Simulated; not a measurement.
# AgBi2BrO4, LDA with spin-orbit coupling: a self-consistent calculation at fixed positions

Program: an electronic-structure code (development build), plane waves with its own PAW datasets. The cell is a known structure type with other elements put in, at an estimated volume. It was generated, and needn't be a real material.

## Input

Lengths are in Å, energies in eV and positions fractional. Keys for the starting density, mixing and convergence are left out.

```yaml
crystal:
  lattice:
    - [3.83578, 0.0, 0.0]
    - [0.0, 3.83578, 0.0]
    - [0.0, 0.0, 9.097109]
  atoms:
    - { symbol: Ag, position: [0.0, 0.0, 0.0] }
    - { symbol: Bi, position: [0.5, 0.5, 0.7282] }
    - { symbol: Bi, position: [0.5, 0.5, 0.2718] }
    - { symbol: Br, position: [0.0, 0.0, 0.5] }
    - { symbol: O, position: [0.5, 0.0, 0.853] }
    - { symbol: O, position: [0.0, 0.5, 0.853] }
    - { symbol: O, position: [0.5, 0.0, 0.147] }
    - { symbol: O, position: [0.0, 0.5, 0.147] }
kpoints:
  mp_grid: { grid: [5, 5, 2], shift: [0.5, 0.5, 0.0] }
magnetization:
  noncollinear: true
  spin_orbit: true
scf:
  occupations: { method: fermi_dirac }
hamiltonian:
  pseudopotentials: { kind: paw_fr }
  xc: lda
basis:
  ecutwfc: 420
```

## Result

- Free energy: -36621.8974 eV per cell, -4577.7372 eV per atom (its zero depends on the PAW datasets)
- Energy extrapolated to zero smearing: -36621.7882 eV per cell
- Valence electrons: 80
- k-points at the start of the run: 12
- Spin: spinor wavefunctions, with every site's spin moment under 0.01 μB

Electrons near each atom are the smooth valence density's integral over a sphere (radii in Å: Ag 1.40, Bi 1.40, Br 1.40, O 0.95). The spheres may overlap, only waves up to 11 Å⁻¹ are summed, and the values aren't ionic charges.

| Atom | Electrons |
|---|---|
| Ag 1 | 17.90 |
| Bi 2 | 12.82 |
| Bi 3 | 12.82 |
| Br 4 | 6.04 |
| O 5 | 5.54 |
| O 6 | 5.54 |
| O 7 | 5.54 |
| O 8 | 5.54 |

Long-wave Fourier components of the smooth valence density, as its integral over the cell times exp(-iG·r), in electrons:

| h k l | d, Å | Re | Im |
|---|---|---|---|
| 0 0 1 | 9.097 | 22.0 | 0.00 |
| 0 0 2 | 4.549 | -6.27 | 0.00 |
| 0 1 0 | 3.836 | -0.84 | 0.00 |
| 1 0 0 | 3.836 | -0.84 | 0.00 |
| 0 1 1 | 3.534 | 12.8 | 0.00 |
| 0 1 -1 | 3.534 | 12.8 | 0.00 |
| 1 0 1 | 3.534 | 12.8 | 0.00 |
| 1 0 -1 | 3.534 | 12.8 | 0.00 |
| 0 0 3 | 3.032 | -0.42 | 0.00 |
| 0 1 2 | 2.932 | 29.8 | 0.00 |
| 0 1 -2 | 2.932 | 29.8 | 0.00 |
| 1 0 2 | 2.932 | 29.8 | 0.00 |
| 1 0 -2 | 2.932 | 29.8 | 0.00 |
| 1 1 0 | 2.712 | 11.4 | 0.00 |

This state isn't known to be the ground state.
